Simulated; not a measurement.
# K4Ni2O4, r2SCAN +U: a self-consistent calculation at fixed positions

Program: an electronic-structure code (development build), plane waves with its own PAW datasets. The cell matches entry 1530497 of the Crystallography Open Database, at 0.981 times its volume per atom.

## Input

Lengths are in Å, energies in eV and positions fractional. Keys for the starting density, mixing and convergence are left out.

```yaml
crystal:
  lattice:
    - [0.0, 3.92753127, 0.0]
    - [1.96376564, -1.96376564, 6.37816453]
    - [-3.92753127, 0.0, 12.75632906]
  atoms:
    - { symbol: K, position: [0.3287, 0.6574, 0.3287] }
    - { symbol: K, position: [0.8287, 0.6574, 0.8287] }
    - { symbol: K, position: [0.1713, 0.3426, 0.1713] }
    - { symbol: K, position: [0.6713, 0.3426, 0.6713] }
    - { symbol: Ni, position: [0.0, 0.0, 0.0] }
    - { symbol: Ni, position: [0.5, 0.0, 0.5] }
    - { symbol: O, position: [0.4343, 0.8686, 0.4343] }
    - { symbol: O, position: [0.9343, 0.8686, 0.9343] }
    - { symbol: O, position: [0.0657, 0.1314, 0.0657] }
    - { symbol: O, position: [0.5657, 0.1314, 0.5657] }
kpoints:
  mp_grid: { grid: [5, 5, 3], shift: [0.0, 0.0, 0.0] }
magnetization:
  spin_polarized: true
scf:
  occupations: { method: fermi_dirac, width: 0.0792 }
hamiltonian:
  pseudopotentials: { kind: paw }
  xc: r2scan
  hubbard:
    projectors: all-electron-ortho-atomic
    sites: [{ species: Ni, l: d, u_eff: 4.3 }]
basis:
  ecutwfc: 500
```

## Result

- Free energy: -20134.6781 eV per cell, -2013.4678 eV per atom (its zero depends on the PAW datasets)
- Energy extrapolated to zero smearing: -20134.6781 eV per cell
- Valence electrons: 96
- k-points at the start of the run: 38 (the crystal's symmetry wasn't imposed)
- Spin: collinear
- Total spin moment of the cell: about 0.0 μB

Electrons near each atom are the smooth valence density's integral over a sphere (radii in Å: K 1.40, Ni 1.38, O 0.95). The spheres may overlap, only waves up to 11 Å⁻¹ are summed, and the values aren't ionic charges. The spin moments are the program's own, from other spheres that don't overlap.

| Atom | Electrons | Spin moment, μB |
|---|---|---|
| K 1 | 7.85 | 0.00 |
| K 2 | 7.85 | 0.00 |
| K 3 | 7.85 | 0.00 |
| K 4 | 7.85 | 0.00 |
| Ni 5 | 18.71 | -1.41 |
| Ni 6 | 18.71 | 1.41 |
| O 7 | 5.71 | 0.23 |
| O 8 | 5.71 | -0.23 |
| O 9 | 5.71 | -0.23 |
| O 10 | 5.71 | 0.23 |

Long-wave Fourier components of the smooth valence density, as its integral over the cell times exp(-iG·r), in electrons:

| h k l | d, Å | Re | Im |
|---|---|---|---|
| 0 1 2 | 6.378 | 19.4 | 0.00 |
| 0 1 0 | 3.754 | 30.2 | 0.00 |
| 0 0 2 | 3.754 | 30.2 | 0.00 |
| 1 -1 -1 | 3.754 | 30.2 | 0.00 |
| 1 0 1 | 3.754 | 30.2 | 0.00 |
| 0 2 4 | 3.189 | -5.93 | 0.00 |
| 0 2 2 | 2.885 | 31.7 | 0.00 |
| 0 1 4 | 2.885 | 31.7 | 0.00 |
| 1 -2 -3 | 2.885 | 31.7 | 0.00 |
| 1 1 3 | 2.885 | 31.7 | 0.00 |
| 1 -1 1 | 2.777 | 61.7 | 0.00 |
| 1 0 -1 | 2.777 | 61.7 | 0.00 |
| 1 -2 -1 | 2.546 | 16.4 | 0.00 |
| 1 0 3 | 2.546 | 16.4 | 0.00 |

This state isn't known to be the ground state.
